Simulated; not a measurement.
# KCl, a composed functional: a self-consistent calculation at fixed positions

Program: an electronic-structure code (development build), plane waves with its own PAW datasets. The cell is a known structure type with other elements put in, at an estimated volume. It was generated, and needn't be a real material.

## Input

Lengths are in Å, energies in eV and positions fractional. Keys for the starting density, mixing and convergence are left out.

```yaml
crystal:
  lattice:
    - [0.0, 3.283394, 3.283394]
    - [3.283394, 0.0, 3.283394]
    - [3.283394, 3.283394, 0.0]
  atoms:
    - { symbol: K, position: [0.0, 0.0, 0.0] }
    - { symbol: Cl, position: [0.5, 0.5, 0.5] }
kpoints:
  mp_grid: { grid: [3, 3, 3], shift: [0, 0, 0] }
magnetization:
  spin_polarized: false
scf:
  occupations: { method: methfessel_paxton, width: 0.0105 }
hamiltonian:
  pseudopotentials: { kind: paw }
  xc: { preset: r2scan0, exx: 0.398 }
basis:
  ecutwfc: 500
```

## Result

The hybrid ran on the mesh above. Its free energy and density were then corrected to a 5×5×5 mesh, by adding the change that an r2SCAN run showed between the two meshes.

- Free energy: -2630.0492 eV per cell, -1315.0246 eV per atom (its zero depends on the PAW datasets)
- Valence electrons: 16
- k-points at the start of the run: 4
- Spin: not polarised

Electrons near each atom are the smooth valence density's integral over a sphere (radii in Å: K 1.40, Cl 1.28). The spheres may overlap, only waves up to 11 Å⁻¹ are summed, and the values aren't ionic charges.

| Atom | Electrons |
|---|---|
| K 1 | 7.80 |
| Cl 2 | 6.23 |

Long-wave Fourier components of the smooth valence density, as its integral over the cell times exp(-iG·r), in electrons:

| h k l | d, Å | Re | Im |
|---|---|---|---|
| 0 0 1 | 3.791 | 1.31 | 0.00 |
| 0 1 0 | 3.791 | 1.31 | 0.00 |
| 1 0 0 | 3.791 | 1.31 | 0.00 |
| 1 1 1 | 3.791 | 1.31 | 0.00 |
| 0 1 1 | 3.283 | 9.49 | 0.00 |
| 1 0 1 | 3.283 | 9.49 | 0.00 |
| 1 1 0 | 3.283 | 9.49 | 0.00 |
| 0 1 -1 | 2.322 | 5.89 | 0.00 |
| 1 0 -1 | 2.322 | 5.89 | 0.00 |
| 1 1 2 | 2.322 | 5.89 | 0.00 |
| 1 -1 0 | 2.322 | 5.89 | 0.00 |
| 1 2 1 | 2.322 | 5.89 | 0.00 |
| 2 1 1 | 2.322 | 5.89 | 0.00 |
| 0 1 2 | 1.980 | 1.62 | 0.00 |

This state isn't known to be the ground state.
